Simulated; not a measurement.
# SmCu5, PBE: a self-consistent calculation at fixed positions

Program: an electronic-structure code (development build), plane waves with its own PAW datasets. The cell is strained, with displaced atoms. It was generated, and needn't be a real material.

## Input

Lengths are in Å, energies in eV and positions fractional. Keys for the starting density, mixing and convergence are left out.

```yaml
crystal:
  lattice:
    - [2.645154, 4.321957, -0.030441]
    - [-2.56626, 4.276407, 0.093864]
    - [-0.100419, 0.029581, 4.100385]
  atoms:
    - { symbol: Sm, position: [0.016922, 0.980442, 0.992077] }
    - { symbol: Cu, position: [0.340339, 0.334707, 0.004767] }
    - { symbol: Cu, position: [0.668976, 0.667619, 0.999432] }
    - { symbol: Cu, position: [0.506198, 0.490455, 0.512849] }
    - { symbol: Cu, position: [0.521089, 0.971102, 0.501577] }
    - { symbol: Cu, position: [0.988198, 0.500561, 0.488905] }
kpoints:
  mp_grid: { grid: [4, 4, 5], shift: [0.5, 0.5, 0.5] }
magnetization:
  spin_polarized: false
scf:
  occupations: { method: fermi_dirac }
  lower_state_search: "off"
hamiltonian:
  pseudopotentials: { kind: paw }
  xc: pbe
basis:
  ecutwfc: 420
```

## Result

- Free energy: -41366.7087 eV per cell, -6894.4515 eV per atom (its zero depends on the PAW datasets)
- Energy extrapolated to zero smearing: -41366.2593 eV per cell
- Valence electrons: 111
- k-points at the start of the run: 40
- Spin: not polarised

Electrons near each atom are the smooth valence density's integral over a sphere (radii in Å: Sm 1.40, Cu 1.40). The spheres may overlap, only waves up to 11 Å⁻¹ are summed, and the values aren't ionic charges.

| Atom | Electrons |
|---|---|
| Sm 1 | 13.72 |
| Cu 2 | 18.69 |
| Cu 3 | 18.76 |
| Cu 4 | 18.78 |
| Cu 5 | 18.74 |
| Cu 6 | 18.72 |

Long-wave Fourier components of the smooth valence density, as its integral over the cell times exp(-iG·r), in electrons:

| h k l | d, Å | Re | Im |
|---|---|---|---|
| 1 0 0 | 4.490 | -22.1 | 3.36 |
| 0 1 0 | 4.417 | -22.1 | 3.62 |
| 1 1 0 | 4.298 | -21.1 | -0.84 |
| 0 0 1 | 4.096 | -5.10 | 0.47 |
| 0 1 1 | 3.080 | 8.48 | -0.01 |
| 1 0 -1 | 3.079 | 8.71 | -2.40 |
| 1 1 1 | 2.988 | 9.34 | 4.74 |
| 1 0 1 | 2.976 | 7.74 | -5.73 |
| 1 1 -1 | 2.943 | 8.54 | -0.55 |
| 0 1 -1 | 2.933 | 8.95 | -1.25 |
| 1 -1 0 | 2.603 | 21.3 | -0.47 |
| 2 1 0 | 2.530 | 20.5 | -5.19 |
| 1 2 0 | 2.491 | 20.5 | -3.39 |
| 1 -1 -1 | 2.247 | 42.4 | -5.29 |

This state isn't known to be the ground state.
